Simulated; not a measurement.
# Au4Sb8La4Be, r2SCAN: a self-consistent calculation at fixed positions

Program: an electronic-structure code (development build), plane waves with its own PAW datasets. The cell is a crystal's, with a point defect. It was generated, and needn't be a real material.

## Input

Lengths are in Å, energies in eV and positions fractional. Keys for the starting density, mixing and convergence are left out.

```yaml
crystal:
  lattice:
    - [8.810918, 0.300489, -0.198747]
    - [0.150244, 4.349475, 0.030192]
    - [-0.233693, 0.071001, 10.350416]
  atoms:
    - { symbol: Au, position: [0.379569, 0.245149, 0.012066] }
    - { symbol: Au, position: [0.874935, 0.254547, 0.999836] }
    - { symbol: Au, position: [0.121122, 0.740934, 0.999927] }
    - { symbol: Au, position: [0.632284, 0.746195, 0.995474] }
    - { symbol: Sb, position: [0.131082, 0.248244, 0.173888] }
    - { symbol: Sb, position: [0.627151, 0.255741, 0.17002] }
    - { symbol: Sb, position: [0.377952, 0.743709, 0.828155] }
    - { symbol: Sb, position: [0.878656, 0.759235, 0.834849] }
    - { symbol: La, position: [0.127659, 0.234062, 0.751796] }
    - { symbol: La, position: [0.626929, 0.268707, 0.754978] }
    - { symbol: La, position: [0.377889, 0.766997, 0.259724] }
    - { symbol: La, position: [0.878232, 0.77071, 0.239269] }
    - { symbol: Sb, position: [0.363292, 0.2623, 0.496812] }
    - { symbol: Sb, position: [0.884697, 0.253666, 0.505352] }
    - { symbol: Sb, position: [0.124228, 0.759865, 0.505461] }
    - { symbol: Sb, position: [0.630657, 0.758271, 0.502899] }
    - { symbol: Be, position: [0.621958, 0.289575, 0.378629] }
kpoints:
  mp_grid: { grid: [2, 4, 2], shift: [0.5, 0.5, 0.0] }
magnetization:
  spin_polarized: false
scf:
  occupations: { method: fermi_dirac, width: 0.0898 }
  lower_state_search: "off"
hamiltonian:
  pseudopotentials: { kind: paw }
  xc: r2scan
basis:
  ecutwfc: 500
```

## Result

- Free energy: -129810.1743 eV per cell, -7635.8926 eV per atom (its zero depends on the PAW datasets)
- Energy extrapolated to zero smearing: -129810.1350 eV per cell
- Valence electrons: 242
- k-points at the start of the run: 8
- Spin: not polarised

Electrons near each atom are the smooth valence density's integral over a sphere (radii in Å: Au 1.40, Sb 1.40, La 1.40, Be 1.31). The spheres may overlap, only waves up to 11 Å⁻¹ are summed, and the values aren't ionic charges.

| Atom | Electrons |
|---|---|
| Au 1 | 17.97 |
| Au 2 | 18.01 |
| Au 3 | 17.99 |
| Au 4 | 18.00 |
| Sb 5 | 13.31 |
| Sb 6 | 13.49 |
| Sb 7 | 13.30 |
| Sb 8 | 13.34 |
| La 9 | 8.26 |
| La 10 | 8.25 |
| La 11 | 8.28 |
| La 12 | 8.26 |
| Sb 13 | 13.21 |
| Sb 14 | 13.21 |
| Sb 15 | 13.19 |
| Sb 16 | 13.26 |
| Be 17 | 2.15 |

Long-wave Fourier components of the smooth valence density, as its integral over the cell times exp(-iG·r), in electrons:

| h k l | d, Å | Re | Im |
|---|---|---|---|
| 0 0 1 | 10.341 | 42.2 | -1.39 |
| 1 0 0 | 8.788 | 0.81 | 1.14 |
| 1 0 -1 | 6.854 | 1.42 | 0.68 |
| 1 0 1 | 6.550 | -0.50 | 4.57 |
| 0 0 2 | 5.171 | 56.5 | -0.63 |
| 1 0 -2 | 4.549 | 4.03 | 3.10 |
| 2 0 0 | 4.394 | -0.84 | -1.20 |
| 1 0 2 | 4.370 | 0.71 | 0.01 |
| 0 1 0 | 4.341 | 0.06 | -1.11 |
| 2 0 -1 | 4.113 | 14.2 | 0.24 |
| 0 1 1 | 4.026 | -18.3 | -0.03 |
| 1 1 0 | 4.004 | 0.62 | 0.63 |
| 0 1 -1 | 3.980 | 16.1 | 1.84 |
| 2 0 1 | 3.979 | -12.4 | 2.02 |

This state isn't known to be the ground state.
